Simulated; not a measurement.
# Ba2BiSbO6, PBEsol with spin-orbit coupling: a self-consistent calculation at fixed positions

Program: an electronic-structure code (development build), plane waves with its own PAW datasets. The cell matches entry 2100575 of the Crystallography Open Database, at 1.027 times its volume per atom.

## Input

Lengths are in Å, energies in eV and positions fractional. Keys for the starting density, mixing and convergence are left out.

```yaml
crystal:
  lattice:
    - [-4.327484, 4.327504, 0.0]
    - [4.327484, 0.0, 4.327504]
    - [4.327484, 4.327504, 0.0]
  atoms:
    - { symbol: Ba, position: [0.25, 0.5, 0.25] }
    - { symbol: Ba, position: [0.75, 0.5, 0.75] }
    - { symbol: Bi, position: [0.0, 0.0, 0.0] }
    - { symbol: Sb, position: [0.5, 0.0, 0.5] }
    - { symbol: O, position: [0.73129, 0.0, 0.26871] }
    - { symbol: O, position: [0.26871, 0.0, 0.26871] }
    - { symbol: O, position: [0.26871, 0.0, 0.73129] }
    - { symbol: O, position: [0.73129, 0.0, 0.73129] }
    - { symbol: O, position: [0.26871, 0.53742, 0.73129] }
    - { symbol: O, position: [0.73129, 0.46258, 0.26871] }
kpoints:
  mp_grid: { grid: [4, 4, 4], shift: [0.0, 0.0, 0.0] }
magnetization:
  noncollinear: true
  spin_orbit: true
scf:
  occupations: { method: fermi_dirac }
hamiltonian:
  pseudopotentials: { kind: paw_fr }
  xc: pbesol
basis:
  ecutwfc: 420
```

## Result

- Free energy: -33797.9739 eV per cell, -3379.7974 eV per atom (its zero depends on the PAW datasets)
- Energy extrapolated to zero smearing: -33797.9738 eV per cell
- Valence electrons: 86
- k-points at the start of the run: 64 (the crystal's symmetry wasn't imposed)
- Spin: spinor wavefunctions, with every site's spin moment under 0.01 μB

Electrons near each atom are the smooth valence density's integral over a sphere (radii in Å: Ba 1.40, Bi 1.40, Sb 1.40, O 0.95). The spheres may overlap, only waves up to 11 Å⁻¹ are summed, and the values aren't ionic charges.

| Atom | Electrons |
|---|---|
| Ba 1 | 7.32 |
| Ba 2 | 7.32 |
| Bi 3 | 12.73 |
| Sb 4 | 13.89 |
| O 5 | 5.65 |
| O 6 | 5.65 |
| O 7 | 5.65 |
| O 8 | 5.65 |
| O 9 | 5.65 |
| O 10 | 5.65 |

Long-wave Fourier components of the smooth valence density, as its integral over the cell times exp(-iG·r), in electrons:

| h k l | d, Å | Re | Im |
|---|---|---|---|
| 0 0 1 | 4.997 | -4.29 | 0.00 |
| 0 1 1 | 4.997 | -4.29 | 0.00 |
| 1 0 0 | 4.997 | -4.29 | 0.00 |
| 1 -1 0 | 4.997 | -4.29 | 0.00 |
| 0 1 0 | 4.327 | 21.1 | 0.00 |
| 1 0 1 | 4.327 | 21.1 | 0.00 |
| 1 -1 -1 | 4.327 | 21.1 | 0.00 |
| 1 1 1 | 3.060 | 15.2 | 0.00 |
| 1 -1 1 | 3.060 | 15.2 | 0.00 |
| 0 1 2 | 3.060 | 15.2 | 0.00 |
| 1 0 -1 | 3.060 | 15.2 | 0.00 |
| 1 -2 -1 | 3.060 | 15.2 | 0.00 |
| 2 -1 0 | 3.060 | 15.2 | 0.00 |
| 0 1 -1 | 2.610 | -0.13 | 0.00 |

This state isn't known to be the ground state.
